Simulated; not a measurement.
# Zr4Ir4Ge4, a composed functional: a self-consistent calculation at fixed positions

Program: an electronic-structure code (development build), plane waves with its own PAW datasets. The cell is a known structure type with other elements put in, at an estimated volume. It was generated, and needn't be a real material.

## Input

Lengths are in Å, energies in eV and positions fractional. Keys for the starting density, mixing and convergence are left out.

```yaml
crystal:
  lattice:
    - [6.416067, 0.0, 0.0]
    - [0.0, 3.868745, 0.0]
    - [0.0, 0.0, 7.366629]
  atoms:
    - { symbol: Zr, position: [0.9746, 0.25, 0.6787] }
    - { symbol: Zr, position: [0.5254, 0.75, 0.1787] }
    - { symbol: Zr, position: [0.4746, 0.25, 0.8213] }
    - { symbol: Zr, position: [0.0254, 0.75, 0.3213] }
    - { symbol: Ir, position: [0.355, 0.25, 0.4382] }
    - { symbol: Ir, position: [0.145, 0.75, 0.9382] }
    - { symbol: Ir, position: [0.855, 0.25, 0.0618] }
    - { symbol: Ir, position: [0.645, 0.75, 0.5618] }
    - { symbol: Ge, position: [0.7389, 0.25, 0.3753] }
    - { symbol: Ge, position: [0.7611, 0.75, 0.8753] }
    - { symbol: Ge, position: [0.2389, 0.25, 0.1247] }
    - { symbol: Ge, position: [0.2611, 0.75, 0.6247] }
kpoints:
  mp_grid: { grid: [3, 5, 3], shift: [0.5, 0.0, 0.0] }
magnetization:
  spin_polarized: false
scf:
  occupations: { method: fermi_dirac }
  lower_state_search: "off"
hamiltonian:
  pseudopotentials: { kind: paw }
  xc: { exchange: rpw86, correlation: lyp }
basis:
  ecutwfc: 420
```

## Result

- Free energy: -82187.6023 eV per cell, -6848.9669 eV per atom (its zero depends on the PAW datasets)
- Energy extrapolated to zero smearing: -82187.4805 eV per cell
- Valence electrons: 172
- k-points at the start of the run: 12
- Spin: not polarised

Electrons near each atom are the smooth valence density's integral over a sphere (radii in Å: Zr 1.40, Ir 1.40, Ge 1.40). The spheres may overlap, only waves up to 11 Å⁻¹ are summed, and the values aren't ionic charges.

| Atom | Electrons |
|---|---|
| Zr 1 | 10.30 |
| Zr 2 | 10.30 |
| Zr 3 | 10.30 |
| Zr 4 | 10.30 |
| Ir 5 | 16.36 |
| Ir 6 | 16.36 |
| Ir 7 | 16.36 |
| Ir 8 | 16.36 |
| Ge 9 | 13.89 |
| Ge 10 | 13.89 |
| Ge 11 | 13.89 |
| Ge 12 | 13.89 |

Long-wave Fourier components of the smooth valence density, as its integral over the cell times exp(-iG·r), in electrons:

| h k l | d, Å | Re | Im |
|---|---|---|---|
| 1 0 1 | 4.838 | 18.2 | 0.00 |
| 1 0 -1 | 4.838 | 18.2 | 0.00 |
| 0 0 2 | 3.683 | 15.6 | 0.00 |
| 0 1 1 | 3.425 | -21.7 | 0.00 |
| 0 1 -1 | 3.425 | 21.7 | 0.00 |
| 2 0 0 | 3.208 | -26.3 | 0.00 |
| 1 0 2 | 3.194 | -13.5 | 0.00 |
| 1 0 -2 | 3.194 | 13.5 | 0.00 |
| 1 1 1 | 3.022 | 0.20 | 0.00 |
| 1 1 -1 | 3.022 | 0.20 | 0.00 |
| 1 -1 1 | 3.022 | -0.20 | 0.00 |
| 1 -1 -1 | 3.022 | -0.20 | 0.00 |
| 2 0 1 | 2.941 | 4.05 | 0.00 |
| 2 0 -1 | 2.941 | -4.05 | 0.00 |

This state isn't known to be the ground state.
